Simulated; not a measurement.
# I2O6Li2, PBE: a self-consistent calculation at fixed positions

Program: an electronic-structure code (development build), plane waves with its own PAW datasets. The cell is strained, with displaced atoms. It was generated, and needn't be a real material.

## Input

Lengths are in Å, energies in eV and positions fractional. Keys for the starting density, mixing and convergence are left out.

```yaml
crystal:
  lattice:
    - [2.745404, 4.761665, -0.09533]
    - [-2.783103, 4.783431, 0.005811]
    - [-0.095479, -0.04879, 5.380632]
  atoms:
    - { symbol: I, position: [0.323925, 0.342218, 0.239749] }
    - { symbol: I, position: [0.65811, 0.671098, 0.735307] }
    - { symbol: O, position: [0.340034, 0.663283, 0.009139] }
    - { symbol: O, position: [0.330496, 0.01864, 0.495619] }
    - { symbol: O, position: [0.995664, 0.336015, 0.013133] }
    - { symbol: O, position: [0.655318, 0.360964, 0.50418] }
    - { symbol: O, position: [0.662117, 0.001078, 0.005153] }
    - { symbol: O, position: [0.995409, 0.682242, 0.503998] }
    - { symbol: Li, position: [0.012124, 0.99313, 0.249339] }
    - { symbol: Li, position: [0.994214, 0.997711, 0.753724] }
kpoints:
  mp_grid: { grid: [4, 4, 4], shift: [0.5, 0.0, 0.0] }
magnetization:
  spin_polarized: false
scf:
  occupations: { method: fermi_dirac, width: 0.1104 }
  lower_state_search: "off"
hamiltonian:
  pseudopotentials: { kind: paw }
  xc: pbe
basis:
  ecutwfc: 420
```

## Result

- Free energy: -18829.9554 eV per cell, -1882.9955 eV per atom (its zero depends on the PAW datasets)
- Energy extrapolated to zero smearing: -18829.9396 eV per cell
- Valence electrons: 76
- k-points at the start of the run: 32
- Spin: not polarised

Electrons near each atom are the smooth valence density's integral over a sphere (radii in Å: I 1.40, O 0.95, Li 1.40). The spheres may overlap, only waves up to 11 Å⁻¹ are summed, and the values aren't ionic charges.

| Atom | Electrons |
|---|---|
| I 1 | 14.70 |
| I 2 | 14.68 |
| O 3 | 5.50 |
| O 4 | 5.51 |
| O 5 | 5.51 |
| O 6 | 5.52 |
| O 7 | 5.47 |
| O 8 | 5.47 |
| Li 9 | 2.78 |
| Li 10 | 2.72 |

Long-wave Fourier components of the smooth valence density, as the integral over the cell of the density times exp(-iG·r), in electrons:

| h k l | d, Å | Re | Im |
|---|---|---|---|
| 0 0 1 | 5.377 | -0.32 | -0.86 |
| 0 1 0 | 4.800 | -9.36 | 0.82 |
| 1 1 0 | 4.772 | -8.50 | -0.40 |
| 1 0 0 | 4.765 | -9.03 | -0.72 |
| 1 0 -1 | 3.640 | 20.0 | -0.10 |
| 0 1 1 | 3.620 | -18.8 | -0.95 |
| 1 1 -1 | 3.603 | -18.4 | 0.99 |
| 0 1 -1 | 3.542 | 19.2 | -2.37 |
| 1 1 1 | 3.537 | 18.7 | 1.86 |
| 1 0 1 | 3.497 | -19.2 | -2.31 |
| 1 2 0 | 2.767 | 7.05 | 1.25 |
| 1 -1 0 | 2.763 | 11.1 | 0.69 |
| 2 1 0 | 2.747 | 9.89 | 1.50 |
| 0 0 2 | 2.689 | 3.25 | -4.36 |

This state isn't known to be the ground state.
